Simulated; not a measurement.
# Ag2Fe2S4, LDA with spin-orbit coupling: a self-consistent calculation at fixed positions

Program: an electronic-structure code (development build), plane waves with its own PAW datasets. The cell is strained, with displaced atoms. It was generated, and needn't be a real material.

## Input

Lengths are in Å, energies in eV and positions fractional. Keys for the starting density, mixing and convergence are left out.

```yaml
crystal:
  lattice:
    - [0.114675, 5.318107, -0.032166]
    - [5.560641, 0.114675, 0.011343]
    - [2.826342, 2.748479, -5.171476]
  atoms:
    - { symbol: Ag, position: [0.96809, 0.997867, 0.013196] }
    - { symbol: Ag, position: [0.761645, 0.264705, 0.489142] }
    - { symbol: Fe, position: [0.514483, 0.492764, 0.983318], spin: 4, spin_axis: [0.02156, 0.99975, -0.00605] }
    - { symbol: Fe, position: [0.276461, 0.752793, 0.474176], spin: 4, spin_axis: [0.02156, 0.99975, -0.00605] }
    - { symbol: S, position: [0.32831, 0.427577, 0.776796] }
    - { symbol: S, position: [0.586239, 0.128656, 0.247323] }
    - { symbol: S, position: [0.867786, 0.870548, 0.743885] }
    - { symbol: S, position: [0.173507, 0.596166, 0.267718] }
kpoints:
  mp_grid: { grid: [4, 4, 4], shift: [0.5, 0.5, 0.5] }
magnetization:
  noncollinear: true
  spin_orbit: true
scf:
  occupations: { method: fermi_dirac }
hamiltonian:
  pseudopotentials: { kind: paw_fr }
  xc: lda
basis:
  ecutwfc: 420
```

## Result

- Free energy: -27240.5559 eV per cell, -3405.0695 eV per atom (its zero depends on the PAW datasets)
- Energy extrapolated to zero smearing: -27240.5053 eV per cell
- Valence electrons: 94
- k-points at the start of the run: 64
- Spin: spinor wavefunctions
- Total spin moment of the cell: about (0.0, 0.0, 0.0) μB

Electrons near each atom are the smooth valence density's integral over a sphere (radii in Å: Ag 1.40, Fe 1.40, S 1.32). The spheres may overlap, only waves up to 11 Å⁻¹ are summed, and the values aren't ionic charges. The spin moments are the program's own, under a smooth weight round each atom that overlaps its neighbours', so an atom can show some of a neighbour's spin and they needn't add up to the total.

| Atom | Electrons | Spin moment (x, y, z), μB |
|---|---|---|
| Ag 1 | 18.22 | 0.00, 0.00, 0.00 |
| Ag 2 | 18.22 | 0.00, 0.00, 0.00 |
| Fe 3 | 16.02 | -0.34, 0.79, 2.34 |
| Fe 4 | 16.03 | 0.32, -0.78, -2.32 |
| S 5 | 5.53 | 0.00, 0.00, 0.00 |
| S 6 | 5.64 | 0.00, 0.00, 0.01 |
| S 7 | 5.45 | 0.00, 0.01, 0.02 |
| S 8 | 5.52 | 0.00, -0.01, -0.03 |

Long-wave Fourier components of the smooth valence density, as its integral over the cell times exp(-iG·r), in electrons:

| h k l | d, Å | Re | Im |
|---|---|---|---|
| 0 0 1 | 5.161 | 0.24 | -3.28 |
| 0 1 0 | 4.902 | -0.50 | -1.96 |
| 0 1 1 | 4.883 | 2.39 | -1.91 |
| 1 0 1 | 4.749 | 0.27 | 1.81 |
| 1 0 0 | 4.701 | -0.03 | 4.49 |
| 1 1 1 | 3.924 | -0.20 | 4.76 |
| 1 -1 0 | 3.762 | -0.35 | 5.45 |
| 1 1 2 | 3.133 | 48.0 | -6.84 |
| 1 1 0 | 3.115 | 48.0 | 8.92 |
| 1 -1 1 | 3.058 | 47.7 | 12.0 |
| 1 -1 -1 | 3.023 | 48.3 | -12.9 |
| 0 1 -1 | 2.931 | 2.09 | 2.80 |
| 0 1 2 | 2.919 | -0.66 | -8.08 |
| 1 0 2 | 2.905 | 4.03 | 1.32 |

This state isn't known to be the ground state.
